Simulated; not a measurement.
# CuC2N2S2, r2SCAN: a self-consistent calculation at fixed positions

Program: an electronic-structure code (development build), plane waves with its own PAW datasets. The cell matches entry 1559345 of the Crystallography Open Database, at 0.995 times its volume per atom.

## Input

Lengths are in Å, energies in eV and positions fractional. Keys for the starting density, mixing and convergence are left out.

```yaml
crystal:
  lattice:
    - [3.90982366, 0.0, 0.0]
    - [-2.25190571, 5.17911156, 0.0]
    - [0.5204332, 1.10335832, 5.93408665]
  atoms:
    - { symbol: Cu, position: [0.0, 0.0, 0.0] }
    - { symbol: C, position: [0.73998, 0.51547, 0.78756] }
    - { symbol: C, position: [0.26002, 0.48453, 0.21244] }
    - { symbol: "N", position: [0.12878, 0.28463, 0.15861] }
    - { symbol: "N", position: [0.87122, 0.71537, 0.84139] }
    - { symbol: S, position: [0.54961, 0.22294, 0.71543] }
    - { symbol: S, position: [0.45039, 0.77706, 0.28457] }
kpoints:
  mp_grid: { grid: [5, 4, 3], shift: [0.5, 0.5, 0.5] }
magnetization:
  spin_polarized: true
scf:
  occupations: { method: methfessel_paxton, width: 0.0241 }
hamiltonian:
  pseudopotentials: { kind: paw }
  xc: r2scan
basis:
  ecutwfc: 500
```

## Result

- Free energy: -9714.0671 eV per cell, -1387.7239 eV per atom (its zero depends on the PAW datasets)
- Energy extrapolated to zero smearing: -9714.0671 eV per cell
- Valence electrons: 49
- k-points at the start of the run: 30
- Spin: collinear
- Total spin moment of the cell: about 1.0 μB

Electrons near each atom are the smooth valence density's integral over a sphere (radii in Å: Cu 1.40, C 1.06, N 1.02, S 1.32). The spheres may overlap, only waves up to 11 Å⁻¹ are summed, and the values aren't ionic charges. The spin moments are the program's own, from other spheres that don't overlap.

| Atom | Electrons | Spin moment, μB |
|---|---|---|
| Cu 1 | 18.82 | 0.54 |
| C 2 | 4.91 | 0.00 |
| C 3 | 4.91 | 0.00 |
| N 4 | 5.45 | 0.05 |
| N 5 | 5.45 | 0.05 |
| S 6 | 5.62 | 0.05 |
| S 7 | 5.62 | 0.05 |

Long-wave Fourier components of the smooth valence density, as the integral over the cell of the density times exp(-iG·r), in electrons:

| h k l | d, Å | Re | Im |
|---|---|---|---|
| 0 0 1 | 5.934 | 21.9 | 0.00 |
| 0 1 0 | 5.092 | 10.3 | 0.00 |
| 0 1 1 | 4.269 | 14.1 | 0.00 |
| 1 -1 0 | 3.722 | 17.7 | 0.00 |
| 0 1 -1 | 3.556 | 13.5 | 0.00 |
| 1 0 0 | 3.543 | 14.1 | 0.00 |
| 1 0 1 | 3.270 | 7.97 | 0.00 |
| 1 -1 1 | 3.192 | 31.8 | 0.00 |
| 1 -1 -1 | 3.116 | 3.51 | 0.00 |
| 0 0 2 | 2.967 | 3.26 | 0.00 |
| 1 0 -1 | 2.856 | 26.9 | 0.00 |
| 0 1 2 | 2.796 | 9.78 | 0.00 |
| 1 -2 0 | 2.655 | 10.3 | 0.00 |
| 0 2 0 | 2.546 | 7.85 | 0.00 |

This state isn't known to be the ground state.
